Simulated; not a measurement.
# CuAu2Cr, PBEsol: a self-consistent calculation at fixed positions

Program: an electronic-structure code (development build), plane waves with its own PAW datasets. The cell is a known structure type with other elements put in, at an estimated volume. It was generated, and needn't be a real material.

## Input

Lengths are in Å, energies in eV and positions fractional. Keys for the starting density, mixing and convergence are left out.

```yaml
crystal:
  lattice:
    - [3.39417147, 0.0, 0.0]
    - [-1.69708573, 2.93943829, 0.0]
    - [0.0, -1.95962189, 6.50661779]
  atoms:
    - { symbol: Cu, position: [0.0, 0.0, 0.0], spin: 1, spin_axis: [1.0, 0.0, 0.0] }
    - { symbol: Au, position: [0.10792, 0.21584, 0.32376] }
    - { symbol: Au, position: [0.89208, 0.78416, 0.67624] }
    - { symbol: Cr, position: [0.5, 0.0, 0.5], spin: 3, spin_axis: [1.0, 0.0, 0.0] }
kpoints:
  mp_grid: { grid: [6, 6, 3], shift: [0.0, 0.0, 0.0] }
magnetization:
  noncollinear: true
  spin_orbit: false
  spin_spiral: { q: [-0.335, -0.111, -0.388] }
scf:
  occupations: { method: gaussian, width: 0.1156 }
hamiltonian:
  pseudopotentials: { kind: paw }
  xc: pbesol
basis:
  ecutwfc: 420
```

## Result

- Free energy: -35944.8742 eV per cell, -8986.2185 eV per atom (its zero depends on the PAW datasets)
- Energy extrapolated to zero smearing: -35944.8635 eV per cell
- Valence electrons: 71
- k-points at the start of the run: 56
- Spin: spinor wavefunctions

Electrons near each atom are the smooth valence density's integral over a sphere (radii in Å: Cu 1.40, Au 1.40, Cr 1.40). The spheres may overlap, only waves up to 11 Å⁻¹ are summed, and the values aren't ionic charges. The spin moments are the program's own, under a smooth weight round each atom that overlaps its neighbours', so an atom can show some of a neighbour's spin and they needn't add up to the total. Each is in the spiral's frame at its atom.

| Atom | Electrons | Spin moment (x, y, z), μB |
|---|---|---|
| Cu 1 | 19.28 | 0.00, 0.00, 0.00 |
| Au 2 | 18.52 | 0.04, -0.05, 0.00 |
| Au 3 | 18.52 | 0.04, 0.05, 0.00 |
| Cr 4 | 14.94 | 1.76, 0.00, 0.00 |

Long-wave Fourier components of the smooth valence density, as its integral over the cell times exp(-iG·r), in electrons:

| h k l | d, Å | Re | Im |
|---|---|---|---|
| 0 0 1 | 6.507 | -10.0 | 0.00 |
| 0 0 2 | 3.253 | 10.1 | 0.00 |
| 1 -1 0 | 2.907 | 22.7 | 0.00 |
| 0 1 -1 | 2.907 | 22.7 | 0.00 |
| 1 0 0 | 2.907 | 22.7 | 0.00 |
| 0 1 0 | 2.815 | 27.8 | 0.00 |
| 1 0 -1 | 2.815 | 27.8 | 0.00 |
| 1 -1 1 | 2.815 | 27.8 | 0.00 |
| 1 -1 -1 | 2.518 | 3.82 | 0.00 |
| 0 1 -2 | 2.518 | 3.82 | 0.00 |
| 1 0 1 | 2.518 | 3.82 | 0.00 |
| 0 1 1 | 2.348 | -12.3 | 0.00 |
| 1 -1 2 | 2.348 | -12.3 | 0.00 |
| 1 0 -2 | 2.348 | -12.3 | 0.00 |

This state isn't known to be the ground state.
